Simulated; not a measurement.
# S4Na6Au2, PBE: a self-consistent calculation at fixed positions

Program: an electronic-structure code (development build), plane waves with its own PAW datasets. The cell is strained, with displaced atoms. It was generated, and needn't be a real material.

## Input

Lengths are in Å, energies in eV and positions fractional. Keys for the starting density, mixing and convergence are left out.

```yaml
crystal:
  lattice:
    - [3.888077, 2.254637, 5.650353]
    - [-3.865511, 2.26696, 5.629997]
    - [0.021954, -4.535617, 5.645727]
  atoms:
    - { symbol: S, position: [0.136161, 0.132445, 0.131416] }
    - { symbol: S, position: [0.365952, 0.362502, 0.354691] }
    - { symbol: S, position: [0.854492, 0.844853, 0.871718] }
    - { symbol: S, position: [0.630031, 0.62301, 0.661475] }
    - { symbol: Na, position: [0.962039, 0.533671, 0.247922] }
    - { symbol: Na, position: [0.258387, 0.97085, 0.529345] }
    - { symbol: Na, position: [0.544774, 0.241348, 0.9557] }
    - { symbol: Na, position: [0.049103, 0.471925, 0.716777] }
    - { symbol: Na, position: [0.739072, 0.027754, 0.463145] }
    - { symbol: Na, position: [0.498486, 0.751838, 0.004672] }
    - { symbol: Au, position: [0.011016, 0.997479, 0.003507] }
    - { symbol: Au, position: [0.512599, 0.500825, 0.487519] }
kpoints:
  mp_grid: { grid: [3, 3, 3], shift: [0.5, 0.0, 0.5] }
magnetization:
  spin_polarized: false
scf:
  occupations: { method: fermi_dirac }
  lower_state_search: "off"
hamiltonian:
  pseudopotentials: { kind: paw }
  xc: pbe
basis:
  ecutwfc: 420
```

## Result

- Free energy: -38836.0311 eV per cell, -3236.3359 eV per atom (its zero depends on the PAW datasets)
- Energy extrapolated to zero smearing: -38836.0311 eV per cell
- Valence electrons: 116
- k-points at the start of the run: 14
- Spin: not polarised

Electrons near each atom are the smooth valence density's integral over a sphere (radii in Å: S 1.32, Na 1.40, Au 1.40). The spheres may overlap, only waves up to 11 Å⁻¹ are summed, and the values aren't ionic charges.

| Atom | Electrons |
|---|---|
| S 1 | 5.46 |
| S 2 | 5.34 |
| S 3 | 5.29 |
| S 4 | 5.36 |
| Na 5 | 8.24 |
| Na 6 | 8.22 |
| Na 7 | 8.25 |
| Na 8 | 8.25 |
| Na 9 | 8.24 |
| Na 10 | 8.31 |
| Au 11 | 17.98 |
| Au 12 | 17.93 |

Long-wave Fourier components of the smooth valence density, as the integral over the cell of the density times exp(-iG·r), in electrons:

| h k l | d, Å | Re | Im |
|---|---|---|---|
| 0 0 1 | 6.311 | -0.25 | 0.00 |
| 1 0 0 | 6.258 | -1.70 | 1.92 |
| 0 1 0 | 6.253 | -0.10 | 0.88 |
| 1 1 1 | 5.642 | 1.07 | -1.80 |
| 1 1 0 | 5.295 | 17.3 | -1.79 |
| 1 0 1 | 5.288 | 19.9 | -0.87 |
| 0 1 1 | 5.256 | 20.3 | 1.44 |
| 0 1 -1 | 3.917 | 26.6 | 1.34 |
| 1 0 -1 | 3.907 | 22.3 | 2.30 |
| 1 -1 0 | 3.877 | 24.1 | -2.17 |
| 1 1 2 | 3.595 | 20.6 | 1.20 |
| 2 1 1 | 3.588 | 22.3 | -3.34 |
| 1 2 1 | 3.576 | 23.5 | -2.11 |
| 1 1 -1 | 3.331 | 0.39 | 0.33 |

This state isn't known to be the ground state.
